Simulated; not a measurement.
# Ti2Gd2Si2, a composed functional: a self-consistent calculation at fixed positions

Program: an electronic-structure code (development build), plane waves with its own PAW datasets. The cell is strained, with displaced atoms. It was generated, and needn't be a real material.

## Input

Lengths are in Å, energies in eV and positions fractional. Keys for the starting density, mixing and convergence are left out.

```yaml
crystal:
  lattice:
    - [3.976373, 0.027573, -0.011706]
    - [0.027573, 4.04767, -0.051524]
    - [-0.022105, -0.097292, 7.550959]
  atoms:
    - { symbol: Ti, position: [0.719851, 0.283467, 0.996529] }
    - { symbol: Ti, position: [0.240094, 0.72654, 0.000734] }
    - { symbol: Gd, position: [0.272678, 0.251277, 0.65478] }
    - { symbol: Gd, position: [0.732986, 0.738115, 0.394677] }
    - { symbol: Si, position: [0.262054, 0.289957, 0.237089] }
    - { symbol: Si, position: [0.710192, 0.741013, 0.753069] }
kpoints:
  mp_grid: { grid: [5, 5, 3], shift: [0.0, 0.0, 0.0] }
magnetization:
  spin_polarized: false
scf:
  occupations: { method: gaussian, width: 0.2617 }
  lower_state_search: "off"
hamiltonian:
  pseudopotentials: { kind: paw }
  xc:
    exchange: { pbe: { weight: 1.0, kappa: 1.035, mu: 0.1364 } }
    correlation: pbe
basis:
  ecutwfc: 420
```

## Result

- Free energy: -24651.4241 eV per cell, -4108.5707 eV per atom (its zero depends on the PAW datasets)
- Energy extrapolated to zero smearing: -24650.5356 eV per cell
- Valence electrons: 68
- k-points at the start of the run: 38
- Spin: not polarised

Electrons near each atom are the smooth valence density's integral over a sphere (radii in Å: Ti 1.40, Gd 1.40, Si 1.40). The spheres may overlap, only waves up to 11 Å⁻¹ are summed, and the values aren't ionic charges.

| Atom | Electrons |
|---|---|
| Ti 1 | 10.95 |
| Ti 2 | 10.94 |
| Gd 3 | 15.99 |
| Gd 4 | 15.93 |
| Si 5 | 3.41 |
| Si 6 | 3.57 |

Long-wave Fourier components of the smooth valence density, as its integral over the cell times exp(-iG·r), in electrons:

| h k l | d, Å | Re | Im |
|---|---|---|---|
| 0 0 1 | 7.549 | 0.28 | 3.65 |
| 0 1 0 | 4.046 | -4.99 | 0.14 |
| 1 0 0 | 3.976 | -5.07 | -0.14 |
| 0 0 2 | 3.775 | 11.8 | 0.50 |
| 0 1 -1 | 3.605 | -16.6 | -3.53 |
| 0 1 1 | 3.529 | 12.0 | -1.94 |
| 1 0 -1 | 3.526 | -12.7 | -2.01 |
| 1 0 1 | 3.510 | 14.5 | -3.92 |
| 1 1 0 | 2.856 | -7.86 | 1.02 |
| 1 -1 0 | 2.817 | 8.40 | -2.73 |
| 0 1 -2 | 2.796 | 16.1 | 6.72 |
| 1 0 -2 | 2.745 | 18.4 | 5.50 |
| 1 0 2 | 2.730 | -18.9 | 5.97 |
| 0 1 2 | 2.726 | -20.3 | 5.26 |

This state isn't known to be the ground state.
